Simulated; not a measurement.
# Cu6S4K2, PBE: a self-consistent calculation at fixed positions

Program: an electronic-structure code (development build), plane waves with its own PAW datasets. The cell matches entry 7221193 of the Crystallography Open Database, at 1.006 times its volume per atom.

## Input

Lengths are in Å, energies in eV and positions fractional. Keys for the starting density, mixing and convergence are left out.

```yaml
crystal:
  lattice:
    - [0.0, 3.953889, 0.0]
    - [7.401267, -1.976944, 0.0]
    - [3.269082, 0.0, -7.518391]
  atoms:
    - { symbol: Cu, position: [0.0606, 0.1212, 0.5979] }
    - { symbol: Cu, position: [0.9394, 0.8788, 0.4021] }
    - { symbol: S, position: [0.1953, 0.3906, 0.3153] }
    - { symbol: S, position: [0.8047, 0.6094, 0.6847] }
    - { symbol: Cu, position: [0.6884, 0.3768, 0.5735] }
    - { symbol: Cu, position: [0.3116, 0.6232, 0.4265] }
    - { symbol: K, position: [0.1346, 0.2692, 0.9567] }
    - { symbol: K, position: [0.8654, 0.7308, 0.0433] }
    - { symbol: Cu, position: [0.5964, 0.1928, 0.3564] }
    - { symbol: Cu, position: [0.4036, 0.8072, 0.6436] }
    - { symbol: S, position: [0.5204, 0.0408, 0.7605] }
    - { symbol: S, position: [0.4796, 0.9592, 0.2395] }
kpoints:
  mp_grid: { grid: [5, 3, 3], shift: [0.0, 0.0, 0.0] }
magnetization:
  spin_polarized: false
scf:
  occupations: { method: fermi_dirac, width: 0.0153 }
  lower_state_search: "off"
hamiltonian:
  pseudopotentials: { kind: paw }
  xc: pbe
basis:
  ecutwfc: 420
```

## Result

- Free energy: -46440.4138 eV per cell, -3870.0345 eV per atom (its zero depends on the PAW datasets)
- Energy extrapolated to zero smearing: -46440.4138 eV per cell
- Valence electrons: 156
- k-points at the start of the run: 23
- Spin: not polarised

Electrons near each atom are the smooth valence density's integral over a sphere (radii in Å: Cu 1.40, S 1.32, K 1.40). The spheres may overlap, only waves up to 11 Å⁻¹ are summed, and the values aren't ionic charges.

| Atom | Electrons |
|---|---|
| Cu 1 | 18.68 |
| Cu 2 | 18.68 |
| S 3 | 5.41 |
| S 4 | 5.41 |
| Cu 5 | 18.66 |
| Cu 6 | 18.66 |
| K 7 | 7.86 |
| K 8 | 7.86 |
| Cu 9 | 18.63 |
| Cu 10 | 18.63 |
| S 11 | 5.45 |
| S 12 | 5.45 |

Long-wave Fourier components of the smooth valence density, as its integral over the cell times exp(-iG·r), in electrons:

| h k l | d, Å | Re | Im |
|---|---|---|---|
| 0 0 1 | 7.518 | -72.6 | 0.00 |
| 0 1 0 | 6.787 | 13.1 | 0.00 |
| 0 1 1 | 6.486 | -4.10 | 0.00 |
| 0 1 -1 | 4.263 | -3.95 | 0.00 |
| 0 1 2 | 4.042 | -12.7 | 0.00 |
| 1 0 0 | 3.796 | -5.42 | 0.00 |
| 1 -1 0 | 3.796 | -5.42 | 0.00 |
| 0 0 2 | 3.759 | 20.4 | 0.00 |
| 0 2 1 | 3.695 | -1.58 | 0.00 |
| 1 0 1 | 3.552 | 12.2 | 0.00 |
| 1 -1 -1 | 3.552 | 12.2 | 0.00 |
| 0 2 0 | 3.394 | -24.9 | 0.00 |
| 1 0 -1 | 3.246 | 4.59 | 0.00 |
| 1 -1 1 | 3.246 | 4.59 | 0.00 |

This state isn't known to be the ground state.
